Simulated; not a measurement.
# Lu2Ni4, PBE with spin-orbit coupling: a self-consistent calculation at fixed positions

Program: an electronic-structure code (development build), plane waves with its own PAW datasets. The cell matches entry 1522270 of the Crystallography Open Database, at 1.019 times its volume per atom.

## Input

Lengths are in Å, energies in eV and positions fractional. Keys for the starting density, mixing and convergence are left out.

```yaml
crystal:
  lattice:
    - [0.0, 3.564084, 3.564084]
    - [3.564084, 0.0, 3.564084]
    - [3.564084, 3.564084, 0.0]
  atoms:
    - { symbol: Lu, position: [0.0, 0.0, 0.0] }
    - { symbol: Lu, position: [0.25, 0.25, 0.25] }
    - { symbol: Ni, position: [0.625, 0.625, 0.625] }
    - { symbol: Ni, position: [0.125, 0.625, 0.625] }
    - { symbol: Ni, position: [0.625, 0.625, 0.125] }
    - { symbol: Ni, position: [0.625, 0.125, 0.625] }
kpoints:
  mp_grid: { grid: [5, 5, 5], shift: [0.0, 0.0, 0.0] }
magnetization:
  noncollinear: true
  spin_orbit: true
scf:
  occupations: { method: fermi_dirac, width: 0.1266 }
hamiltonian:
  pseudopotentials: { kind: paw_fr }
  xc: pbe
basis:
  ecutwfc: 420
```

## Result

- Free energy: -52862.3504 eV per cell, -8810.3917 eV per atom (its zero depends on the PAW datasets)
- Energy extrapolated to zero smearing: -52862.2311 eV per cell
- Valence electrons: 122
- k-points at the start of the run: 10
- Spin: spinor wavefunctions, with every site's spin moment under 0.01 μB

Electrons near each atom are the smooth valence density's integral over a sphere (radii in Å: Lu 1.40, Ni 1.38). The spheres may overlap, only waves up to 11 Å⁻¹ are summed, and the values aren't ionic charges.

| Atom | Electrons |
|---|---|
| Lu 1 | 23.02 |
| Lu 2 | 23.02 |
| Ni 3 | 17.81 |
| Ni 4 | 17.81 |
| Ni 5 | 17.81 |
| Ni 6 | 17.81 |

Long-wave Fourier components of the smooth valence density, as its integral over the cell times exp(-iG·r), in electrons:

| h k l | d, Å | Re | Im |
|---|---|---|---|
| 0 0 1 | 4.115 | -1.78 | 1.78 |
| 0 1 0 | 4.115 | -1.78 | 1.78 |
| 1 0 0 | 4.115 | -1.78 | 1.78 |
| 1 1 1 | 4.115 | -1.78 | -1.78 |
| 0 1 -1 | 2.520 | 30.6 | 0.00 |
| 1 0 -1 | 2.520 | 30.6 | 0.00 |
| 1 1 2 | 2.520 | 30.6 | 0.00 |
| 1 2 1 | 2.520 | 30.6 | 0.00 |
| 1 -1 0 | 2.520 | 30.6 | 0.00 |
| 2 1 1 | 2.520 | 30.6 | 0.00 |
| 0 1 2 | 2.149 | 29.1 | 29.1 |
| 0 2 1 | 2.149 | 29.1 | 29.1 |
| 1 0 2 | 2.149 | 29.1 | 29.1 |
| 1 1 -1 | 2.149 | 29.1 | -29.1 |

This state isn't known to be the ground state.
